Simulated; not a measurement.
# Si2PrNi2, a composed functional +U: a self-consistent calculation at fixed positions

Program: an electronic-structure code (development build), plane waves with its own PAW datasets. The cell is a known structure type with other elements put in, at an estimated volume. It was generated, and needn't be a real material.

## Input

Lengths are in Å, energies in eV and positions fractional. Keys for the starting density, mixing and convergence are left out.

```yaml
crystal:
  lattice:
    - [0.0, 3.97807, 0.0]
    - [3.97807, 0.0, 0.0]
    - [1.989035, 1.989035, -4.510969]
  atoms:
    - { symbol: Si, position: [0.375, 0.375, 0.25] }
    - { symbol: Si, position: [0.625, 0.625, 0.75] }
    - { symbol: Pr, position: [0.0, 0.0, 0.0] }
    - { symbol: Ni, position: [0.75, 0.25, 0.5] }
    - { symbol: Ni, position: [0.25, 0.75, 0.5] }
kpoints:
  mp_grid: { grid: [5, 5, 4], shift: [0.5, 0.5, 0.5] }
magnetization:
  spin_polarized: false
scf:
  occupations: { method: methfessel_paxton, width: 0.0152 }
hamiltonian:
  pseudopotentials: { kind: paw }
  xc: { exchange: { rpbe: 0.24, slater: 0.76 }, correlation: pbe }
  hubbard:
    projectors: all-electron-ortho-atomic
    sites: [{ species: Ni, l: d, u_eff: 6.93 }]
basis:
  ecutwfc: 420
```

## Result

- Free energy: -19490.2790 eV per cell, -3898.0558 eV per atom (its zero depends on the PAW datasets)
- Energy extrapolated to zero smearing: -19490.2790 eV per cell
- Valence electrons: 57
- k-points at the start of the run: 30
- Spin: not polarised

Electrons near each atom are the smooth valence density's integral over a sphere (radii in Å: Si 1.40, Pr 1.40, Ni 1.38). The spheres may overlap, only waves up to 11 Å⁻¹ are summed, and the values aren't ionic charges.

| Atom | Electrons |
|---|---|
| Si 1 | 3.87 |
| Si 2 | 3.87 |
| Pr 3 | 10.51 |
| Ni 4 | 18.26 |
| Ni 5 | 18.26 |

Eigenvalues of the Hubbard occupation matrices (for one spin):

- Ni 4 3d: 0.90 0.90 0.90 0.91 0.93
- Ni 5 3d: 0.90 0.90 0.90 0.91 0.93

Long-wave Fourier components of the smooth valence density, as its integral over the cell times exp(-iG·r), in electrons:

| h k l | d, Å | Re | Im |
|---|---|---|---|
| 0 0 1 | 4.511 | -23.0 | 0.00 |
| 0 1 0 | 3.640 | 4.69 | 0.00 |
| 0 1 1 | 3.640 | 4.69 | 0.00 |
| 1 0 0 | 3.640 | 4.69 | 0.00 |
| 1 0 1 | 3.640 | 4.69 | 0.00 |
| 1 1 1 | 2.813 | -19.9 | 0.00 |
| 1 -1 0 | 2.813 | -19.9 | 0.00 |
| 0 1 2 | 2.399 | 4.24 | 0.00 |
| 0 1 -1 | 2.399 | 4.24 | 0.00 |
| 1 0 2 | 2.399 | 4.24 | 0.00 |
| 1 0 -1 | 2.399 | 4.24 | 0.00 |
| 1 1 0 | 2.387 | 27.7 | 0.00 |
| 1 1 2 | 2.387 | 27.7 | 0.00 |
| 1 -1 1 | 2.387 | 27.7 | 0.00 |

This state isn't known to be the ground state.
